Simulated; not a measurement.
# Si2Ti6B, PBE: a self-consistent calculation at fixed positions

Program: an electronic-structure code (development build), plane waves with its own PAW datasets. The cell matches entry 1511329 of the Crystallography Open Database, at 0.985 times its volume per atom.

## Input

Lengths are in Å, energies in eV and positions fractional. Keys for the starting density, mixing and convergence are left out.

```yaml
crystal:
  lattice:
    - [3.384078, 5.861393, 0.0]
    - [-3.384078, 5.861393, 0.0]
    - [0.0, 0.0, 3.321347]
  atoms:
    - { symbol: Si, position: [0.3333, 0.3334, 0.5] }
    - { symbol: Si, position: [0.6667, 0.6666, 0.5] }
    - { symbol: Ti, position: [0.5996, 0.4004, 0.0] }
    - { symbol: Ti, position: [0.4004, 0.0, 0.0] }
    - { symbol: Ti, position: [0.0, 0.5996, 0.0] }
    - { symbol: Ti, position: [0.2418, 0.7582, 0.5] }
    - { symbol: Ti, position: [0.7582, 0.0, 0.5] }
    - { symbol: Ti, position: [0.0, 0.2418, 0.5] }
    - { symbol: B, position: [0.0, 0.0, 0.0] }
kpoints:
  mp_grid: { grid: [3, 3, 5], shift: [0.0, 0.0, 0.5] }
magnetization:
  spin_polarized: false
scf:
  occupations: { method: fermi_dirac }
  lower_state_search: "off"
hamiltonian:
  pseudopotentials: { kind: paw }
  xc: pbe
basis:
  ecutwfc: 420
```

## Result

- Free energy: -16431.5707 eV per cell, -1825.7301 eV per atom (its zero depends on the PAW datasets)
- Energy extrapolated to zero smearing: -16431.4579 eV per cell
- Valence electrons: 83
- k-points at the start of the run: 12
- Spin: not polarised

Electrons near each atom are the smooth valence density's integral over a sphere (radii in Å: Si 1.40, Ti 1.40, B 1.15). The spheres may overlap, only waves up to 11 Å⁻¹ are summed, and the values aren't ionic charges.

| Atom | Electrons |
|---|---|
| Si 1 | 3.67 |
| Si 2 | 3.67 |
| Ti 3 | 10.99 |
| Ti 4 | 10.99 |
| Ti 5 | 10.99 |
| Ti 6 | 11.12 |
| Ti 7 | 11.12 |
| Ti 8 | 11.12 |
| B 9 | 2.88 |

Long-wave Fourier components of the smooth valence density, as its integral over the cell times exp(-iG·r), in electrons:

| h k l | d, Å | Re | Im |
|---|---|---|---|
| 0 1 0 | 5.861 | 4.57 | 0.00 |
| 1 1 0 | 5.861 | 4.58 | 0.00 |
| 1 0 0 | 5.861 | 4.58 | 0.00 |
| 1 2 0 | 3.384 | -12.9 | -1.84 |
| 1 -1 0 | 3.384 | -12.9 | -1.84 |
| 2 1 0 | 3.384 | -12.9 | 1.84 |
| 0 0 1 | 3.321 | -1.29 | 0.00 |
| 0 2 0 | 2.931 | 4.94 | 0.00 |
| 2 2 0 | 2.931 | 4.93 | 0.00 |
| 2 0 0 | 2.931 | 4.93 | 0.00 |
| 0 1 1 | 2.890 | -9.88 | 0.00 |
| 0 1 -1 | 2.890 | -9.88 | 0.00 |
| 1 0 1 | 2.890 | -9.88 | 0.00 |
| 1 0 -1 | 2.890 | -9.88 | 0.00 |

This state isn't known to be the ground state.
